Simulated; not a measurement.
# HgHf, r2SCAN: a self-consistent calculation at fixed positions

Program: an electronic-structure code (development build), plane waves with its own PAW datasets. The cell is a known structure type with other elements put in, then strained and with its atoms displaced. It was generated, and needn't be a real material.

## Input

Lengths are in Å, energies in eV and positions fractional. Keys for the starting density, mixing and convergence are left out.

```yaml
crystal:
  lattice:
    - [3.248144, -0.006549, 0.001208]
    - [-0.006549, 3.25378, -0.003829]
    - [0.001601, -0.005074, 4.298825]
  atoms:
    - { symbol: Hg, position: [0.95023, 0.98617, 0.027195] }
    - { symbol: Hf, position: [0.550398, 0.421056, 0.52278] }
kpoints:
  mp_grid: { grid: [6, 6, 4], shift: [0.5, 0.0, 0.5] }
magnetization:
  spin_polarized: false
scf:
  occupations: { method: fermi_dirac, width: 0.0945 }
  lower_state_search: "off"
hamiltonian:
  pseudopotentials: { kind: paw }
  xc: r2scan
basis:
  ecutwfc: 500
```

## Result

- Free energy: -29560.8098 eV per cell, -14780.4049 eV per atom (its zero depends on the PAW datasets)
- Energy extrapolated to zero smearing: -29560.7852 eV per cell
- Valence electrons: 46
- k-points at the start of the run: 72
- Spin: not polarised

Electrons near each atom are the smooth valence density's integral over a sphere (radii in Å: Hg 1.40, Hf 1.40). The spheres may overlap, only waves up to 11 Å⁻¹ are summed, and the values aren't ionic charges.

| Atom | Electrons |
|---|---|
| Hg 1 | 18.74 |
| Hf 2 | 23.78 |

Long-wave Fourier components of the smooth valence density, as its integral over the cell times exp(-iG·r), in electrons:

| h k l | d, Å | Re | Im |
|---|---|---|---|
| 0 0 1 | 4.299 | -5.24 | 0.31 |
| 0 1 0 | 3.254 | -2.65 | -7.51 |
| 1 0 0 | 3.248 | -4.51 | 9.80 |
| 0 1 -1 | 2.597 | 23.0 | 12.1 |
| 1 0 1 | 2.592 | 24.7 | -5.36 |
| 0 1 1 | 2.591 | 25.4 | 4.46 |
| 1 0 -1 | 2.591 | 24.9 | 2.37 |
| 1 -1 0 | 2.303 | 18.8 | -8.01 |
| 1 1 0 | 2.294 | 22.3 | 6.14 |
| 0 0 2 | 2.149 | 20.8 | -6.61 |
| 1 -1 1 | 2.032 | 0.71 | 10.6 |
| 1 -1 -1 | 2.029 | -2.46 | 10.7 |
| 1 1 -1 | 2.025 | -5.10 | 0.32 |
| 1 1 1 | 2.023 | -4.69 | 1.33 |

This state isn't known to be the ground state.
